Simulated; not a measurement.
# Ca2Nb2Bi4, r2SCAN: a self-consistent calculation at fixed positions

Program: an electronic-structure code (development build), plane waves with its own PAW datasets. The cell is a known structure type with other elements put in, at an estimated volume. It was generated, and needn't be a real material.

## Input

Lengths are in Å, energies in eV and positions fractional. Keys for the starting density, mixing and convergence are left out.

```yaml
crystal:
  lattice:
    - [4.516627, 0.0, 0.0]
    - [0.0, 4.516627, 0.0]
    - [0.0, 0.0, 11.12094]
  atoms:
    - { symbol: Ca, position: [0.0, 0.5, 0.724] }
    - { symbol: Ca, position: [0.5, 0.0, 0.276] }
    - { symbol: Nb, position: [0.0, 0.0, 0.0] }
    - { symbol: Nb, position: [0.5, 0.5, 0.0] }
    - { symbol: Bi, position: [0.0, 0.0, 0.5] }
    - { symbol: Bi, position: [0.5, 0.5, 0.5] }
    - { symbol: Bi, position: [0.0, 0.5, 0.1615] }
    - { symbol: Bi, position: [0.5, 0.0, 0.8385] }
kpoints:
  mp_grid: { grid: [4, 4, 2], shift: [0.0, 0.0, 0.0] }
magnetization:
  spin_polarized: false
scf:
  occupations: { method: fermi_dirac }
  lower_state_search: "off"
hamiltonian:
  pseudopotentials: { kind: paw }
  xc: r2scan
basis:
  ecutwfc: 500
```

## Result

- Free energy: -62417.5045 eV per cell, -7802.1881 eV per atom (its zero depends on the PAW datasets)
- Energy extrapolated to zero smearing: -62417.4176 eV per cell
- Valence electrons: 106
- k-points at the start of the run: 12
- Spin: not polarised

Electrons near each atom are the smooth valence density's integral over a sphere (radii in Å: Ca 1.40, Nb 1.40, Bi 1.40). The spheres may overlap, only waves up to 11 Å⁻¹ are summed, and the values aren't ionic charges.

| Atom | Electrons |
|---|---|
| Ca 1 | 8.37 |
| Ca 2 | 8.37 |
| Nb 3 | 11.18 |
| Nb 4 | 11.18 |
| Bi 5 | 12.91 |
| Bi 6 | 12.91 |
| Bi 7 | 13.10 |
| Bi 8 | 13.10 |

Long-wave Fourier components of the smooth valence density, as its integral over the cell times exp(-iG·r), in electrons:

| h k l | d, Å | Re | Im |
|---|---|---|---|
| 0 0 1 | 11.121 | 8.12 | 0.00 |
| 0 0 2 | 5.561 | 19.5 | 0.00 |
| 0 1 1 | 4.185 | 0.00 | 4.12 |
| 0 1 -1 | 4.185 | 0.00 | -4.12 |
| 1 0 1 | 4.185 | 0.00 | -4.12 |
| 1 0 -1 | 4.185 | 0.00 | 4.12 |
| 0 0 3 | 3.707 | -15.7 | 0.00 |
| 0 1 2 | 3.506 | 0.00 | 20.5 |
| 0 1 -2 | 3.506 | 0.00 | -20.5 |
| 1 0 2 | 3.506 | 0.00 | -20.5 |
| 1 0 -2 | 3.506 | 0.00 | 20.5 |
| 1 1 0 | 3.194 | 2.60 | 0.00 |
| 1 -1 0 | 3.194 | 2.60 | 0.00 |
| 1 1 1 | 3.070 | -9.26 | 0.00 |

This state isn't known to be the ground state.
